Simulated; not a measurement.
# Fe2, PBEsol with spin-orbit coupling: a self-consistent calculation at fixed positions

Program: an electronic-structure code (development build), plane waves with its own PAW datasets. The cell is a known structure type with other elements put in, at an estimated volume. It was generated, and needn't be a real material.

## Input

Lengths are in Å, energies in eV and positions fractional. Keys for the starting density, mixing and convergence are left out.

```yaml
crystal:
  lattice:
    - [2.55186321, -0.09085684, 0.06212108]
    - [-1.1682452, 2.35133441, -0.09244012]
    - [-0.18777931, 0.00124739, 4.26158021]
  atoms:
    - { symbol: Fe, position: [0.342787311, 0.675507438, 0.239373359], spin: 3.29, spin_axis: [-0.85618, -0.09121, -0.50857] }
    - { symbol: Fe, position: [0.696017407, 0.374470277, 0.766608502], spin: 3.29, spin_axis: [-0.73598, -0.08136, -0.6721] }
kpoints:
  mp_grid: { grid: [8, 8, 4], shift: [0.5, 0.0, 0.5] }
magnetization:
  noncollinear: true
  spin_orbit: true
scf:
  occupations: { method: gaussian, width: 0.1399 }
hamiltonian:
  pseudopotentials: { kind: paw_fr }
  xc: pbesol
basis:
  ecutwfc: 420
```

## Result

The moments were held by a constraint that the input above leaves out: spin_locking {"lock_directions": true}.

- Free energy: -8897.4193 eV per cell, -4448.7096 eV per atom (its zero depends on the PAW datasets)
- Energy extrapolated to zero smearing: -8897.4066 eV per cell
- Valence electrons: 32
- k-points at the start of the run: 256
- Spin: spinor wavefunctions
- Total spin moment of the cell: about (-4.1, -0.4, -3.0) μB

Electrons near each atom are the smooth valence density's integral over a sphere (radii in Å: Fe 1.40). The spheres may overlap, only waves up to 11 Å⁻¹ are summed, and the values aren't ionic charges. The spin moments are the program's own, under a smooth weight round each atom that overlaps its neighbours', so an atom can show some of a neighbour's spin and they needn't add up to the total.

| Atom | Electrons | Spin moment (x, y, z), μB |
|---|---|---|
| Fe 1 | 15.76 | -2.14, -0.23, -1.28 |
| Fe 2 | 15.76 | -1.84, -0.20, -1.68 |

Long-wave Fourier components of the smooth valence density, as its integral over the cell times exp(-iG·r), in electrons:

| h k l | d, Å | Re | Im |
|---|---|---|---|
| 0 0 1 | 4.263 | 2.29 | -0.04 |
| 0 1 0 | 2.308 | -11.0 | 1.74 |
| 1 0 0 | 2.244 | -8.20 | 1.00 |
| 1 -1 0 | 2.225 | -8.57 | -0.30 |
| 0 0 2 | 2.132 | -17.4 | 0.66 |
| 0 1 -1 | 2.054 | -14.6 | 2.03 |
| 1 0 -1 | 2.011 | 14.3 | -1.48 |
| 0 1 1 | 2.006 | 12.5 | -2.22 |
| 1 -1 -1 | 1.975 | -15.2 | -0.82 |
| 1 -1 1 | 1.970 | 13.8 | 0.23 |
| 1 0 1 | 1.961 | -15.1 | 2.14 |
| 0 1 -2 | 1.588 | 5.60 | -0.67 |
| 1 0 -2 | 1.570 | 7.46 | -0.63 |
| 0 1 2 | 1.544 | 8.71 | -1.71 |
